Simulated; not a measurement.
# Sn2Te2I2, a composed functional: a self-consistent calculation at fixed positions

Program: an electronic-structure code (development build), plane waves with its own PAW datasets. The cell is a known structure type with other elements put in, at an estimated volume. It was generated, and needn't be a real material.

## Input

Lengths are in Å, energies in eV and positions fractional. Keys for the starting density, mixing and convergence are left out.

```yaml
crystal:
  lattice:
    - [7.420079, 0.0, 0.0]
    - [0.401018, 5.846963, 3.853579]
    - [-1.154827, -0.995604, 3.853579]
  atoms:
    - { symbol: Sn, position: [0.75337, 0.51507, 0.61913] }
    - { symbol: Sn, position: [0.24663, 0.48493, 0.38087] }
    - { symbol: Te, position: [0.09445, 0.25352, 0.92048] }
    - { symbol: Te, position: [0.90555, 0.74648, 0.07952] }
    - { symbol: I, position: [0.63647, 0.20036, 0.21804] }
    - { symbol: I, position: [0.36353, 0.79964, 0.78196] }
kpoints:
  mp_grid: { grid: [3, 3, 5], shift: [0.0, 0.0, 0.5] }
magnetization:
  spin_polarized: false
scf:
  occupations: { method: fermi_dirac }
  lower_state_search: "off"
hamiltonian:
  pseudopotentials: { kind: paw }
  xc: { exchange: r2scan, correlation: pbe }
basis:
  ecutwfc: 500
```

## Result

- Free energy: -41121.5686 eV per cell, -6853.5948 eV per atom (its zero depends on the PAW datasets)
- Energy extrapolated to zero smearing: -41121.5118 eV per cell
- Valence electrons: 94
- k-points at the start of the run: 23
- Spin: not polarised

Electrons near each atom are the smooth valence density's integral over a sphere (radii in Å: Sn 1.40, Te 1.40, I 1.40). The spheres may overlap, only waves up to 11 Å⁻¹ are summed, and the values aren't ionic charges.

| Atom | Electrons |
|---|---|
| Sn 1 | 12.09 |
| Sn 2 | 12.09 |
| Te 3 | 14.13 |
| Te 4 | 14.13 |
| I 5 | 15.07 |
| I 6 | 15.07 |

Long-wave Fourier components of the smooth valence density, as its integral over the cell times exp(-iG·r), in electrons:

| h k l | d, Å | Re | Im |
|---|---|---|---|
| 1 0 0 | 7.044 | 4.21 | 0.00 |
| 0 1 0 | 6.625 | -15.5 | 0.00 |
| 1 1 0 | 5.239 | -3.14 | 0.00 |
| 1 -1 0 | 4.497 | -9.46 | 0.00 |
| 1 0 -1 | 3.854 | 2.04 | 0.00 |
| 0 1 1 | 3.854 | 2.04 | 0.00 |
| 0 0 1 | 3.765 | 10.3 | 0.00 |
| 1 -1 -1 | 3.762 | 10.3 | 0.00 |
| 2 0 0 | 3.522 | -13.5 | 0.00 |
| 2 1 0 | 3.326 | -23.5 | 0.00 |
| 0 2 0 | 3.312 | -20.9 | 0.00 |
| 1 2 0 | 3.190 | 8.54 | 0.00 |
| 1 1 1 | 3.096 | 29.9 | 0.00 |
| 2 0 -1 | 3.094 | 29.9 | 0.00 |

This state isn't known to be the ground state.
